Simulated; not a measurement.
# RhHo, PBEsol +U: a self-consistent calculation at fixed positions

Program: an electronic-structure code (development build), plane waves with its own PAW datasets. The cell matches entry 2310894 of the Crystallography Open Database, at 0.964 times its volume per atom.

## Input

Lengths are in Å, energies in eV and positions fractional. Keys for the starting density, mixing and convergence are left out.

```yaml
crystal:
  lattice:
    - [3.34634753, 0.0, 0.0]
    - [0.0, 3.34634753, 0.0]
    - [0.0, 0.0, 3.34634753]
  atoms:
    - { symbol: Rh, position: [0.5, 0.5, 0.5] }
    - { symbol: Ho, position: [0.0, 0.0, 0.0] }
kpoints:
  mp_grid: { grid: [5, 5, 5], shift: [0.0, 0.0, 0.0] }
magnetization:
  spin_polarized: true
scf:
  occupations: { method: fermi_dirac }
hamiltonian:
  pseudopotentials: { kind: paw }
  xc: pbesol
  hubbard:
    projectors: all-electron-ortho-atomic
    sites: [{ species: Ho, l: f, u_eff: 3.06 }]
basis:
  ecutwfc: 420
```

## Result

- Free energy: -17547.7509 eV per cell, -8773.8754 eV per atom (its zero depends on the PAW datasets)
- Energy extrapolated to zero smearing: -17547.7417 eV per cell
- Valence electrons: 38
- k-points at the start of the run: 63 (the crystal's symmetry wasn't imposed)
- Spin: collinear
- Total spin moment of the cell: about 4.0 μB

Electrons near each atom are the smooth valence density's integral over a sphere (radii in Å: Rh 1.40, Ho 1.40). The spheres may overlap, only waves up to 11 Å⁻¹ are summed, and the values aren't ionic charges. The spin moments are the program's own, from other spheres that don't overlap.

| Atom | Electrons | Spin moment, μB |
|---|---|---|
| Rh 1 | 16.32 | -0.01 |
| Ho 2 | 19.01 | 3.95 |

Eigenvalues of the Hubbard occupation matrices (spin up; spin down):

- Ho 2 4f: 1.00 1.00 1.00 1.00 1.00 1.00 1.00; 0.03 0.03 0.03 0.03 1.00 1.00 1.00

Long-wave Fourier components of the smooth valence density, as its integral over the cell times exp(-iG·r), in electrons:

| h k l | d, Å | Re | Im |
|---|---|---|---|
| 0 0 1 | 3.346 | 2.72 | 0.00 |
| 0 1 0 | 3.346 | 2.72 | 0.00 |
| 1 0 0 | 3.346 | 2.72 | 0.00 |
| 0 1 1 | 2.366 | 19.4 | 0.00 |
| 0 1 -1 | 2.366 | 19.4 | 0.00 |
| 1 0 1 | 2.366 | 19.4 | 0.00 |
| 1 0 -1 | 2.366 | 19.4 | 0.00 |
| 1 1 0 | 2.366 | 19.4 | 0.00 |
| 1 -1 0 | 2.366 | 19.4 | 0.00 |
| 1 1 1 | 1.932 | 2.64 | 0.00 |
| 1 1 -1 | 1.932 | 2.65 | 0.00 |
| 1 -1 1 | 1.932 | 2.64 | 0.00 |
| 1 -1 -1 | 1.932 | 2.64 | 0.00 |
| 0 0 2 | 1.673 | 12.0 | 0.00 |

This state isn't known to be the ground state. An open f shell has many self-consistent states, and a run often ends in a higher one.
